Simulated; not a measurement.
# YIr3B, a composed functional: a self-consistent calculation at fixed positions

Program: an electronic-structure code (development build), plane waves with its own PAW datasets. The cell is a known structure type with other elements put in, then strained and with its atoms displaced. It was generated, and needn't be a real material.

## Input

Lengths are in Å, energies in eV and positions fractional. Keys for the starting density, mixing and convergence are left out.

```yaml
crystal:
  lattice:
    - [4.230792, -0.015438, 0.021046]
    - [-0.015438, 4.146166, -0.009167]
    - [0.021046, -0.009167, 4.229409]
  atoms:
    - { symbol: "Y", position: [0.97637, 0.000618, 0.016544] }
    - { symbol: Ir, position: [0.005041, 0.549562, 0.466406] }
    - { symbol: Ir, position: [0.521877, 0.026637, 0.559027] }
    - { symbol: Ir, position: [0.539442, 0.510001, 0.971998] }
    - { symbol: B, position: [0.514315, 0.514596, 0.484305] }
kpoints:
  mp_grid: { grid: [4, 4, 4], shift: [0.5, 0.5, 0.0] }
magnetization:
  spin_polarized: false
scf:
  occupations: { method: cold, width: 0.2581 }
  lower_state_search: "off"
hamiltonian:
  pseudopotentials: { kind: paw }
  xc:
    exchange: { pbe: { weight: 1.0, kappa: 0.97, mu: 0.1588 } }
    correlation: { pbe: { weight: 1.0, beta: 0.0882 } }
basis:
  ecutwfc: 420
```

## Result

- Free energy: -39454.5640 eV per cell, -7890.9128 eV per atom (its zero depends on the PAW datasets)
- Energy extrapolated to zero smearing: -39454.5537 eV per cell
- Valence electrons: 65
- k-points at the start of the run: 32
- Spin: not polarised

Electrons near each atom are the smooth valence density's integral over a sphere (radii in Å: Y 1.40, Ir 1.40, B 1.15). The spheres may overlap, only waves up to 11 Å⁻¹ are summed, and the values aren't ionic charges.

| Atom | Electrons |
|---|---|
| Y 1 | 9.19 |
| Ir 2 | 16.14 |
| Ir 3 | 16.22 |
| Ir 4 | 16.20 |
| B 5 | 3.66 |

Long-wave Fourier components of the smooth valence density, as its integral over the cell times exp(-iG·r), in electrons:

| h k l | d, Å | Re | Im |
|---|---|---|---|
| 1 0 0 | 4.231 | -7.03 | 5.80 |
| 0 0 1 | 4.229 | -6.56 | 3.26 |
| 0 1 0 | 4.146 | -6.93 | 2.73 |
| 1 0 1 | 3.006 | -4.43 | -5.67 |
| 1 0 -1 | 2.976 | -2.61 | 9.81 |
| 1 -1 0 | 2.972 | -3.17 | -4.06 |
| 0 1 -1 | 2.967 | -4.23 | -4.29 |
| 0 1 1 | 2.954 | -1.94 | 2.42 |
| 1 1 0 | 2.950 | -2.85 | 3.79 |
| 1 -1 1 | 2.443 | 25.0 | 1.14 |
| 1 1 1 | 2.424 | 24.3 | -6.62 |
| 1 -1 -1 | 2.420 | 24.9 | 1.90 |
| 1 1 -1 | 2.415 | 23.8 | -5.93 |
| 2 0 0 | 2.115 | 21.4 | -4.23 |

This state isn't known to be the ground state.
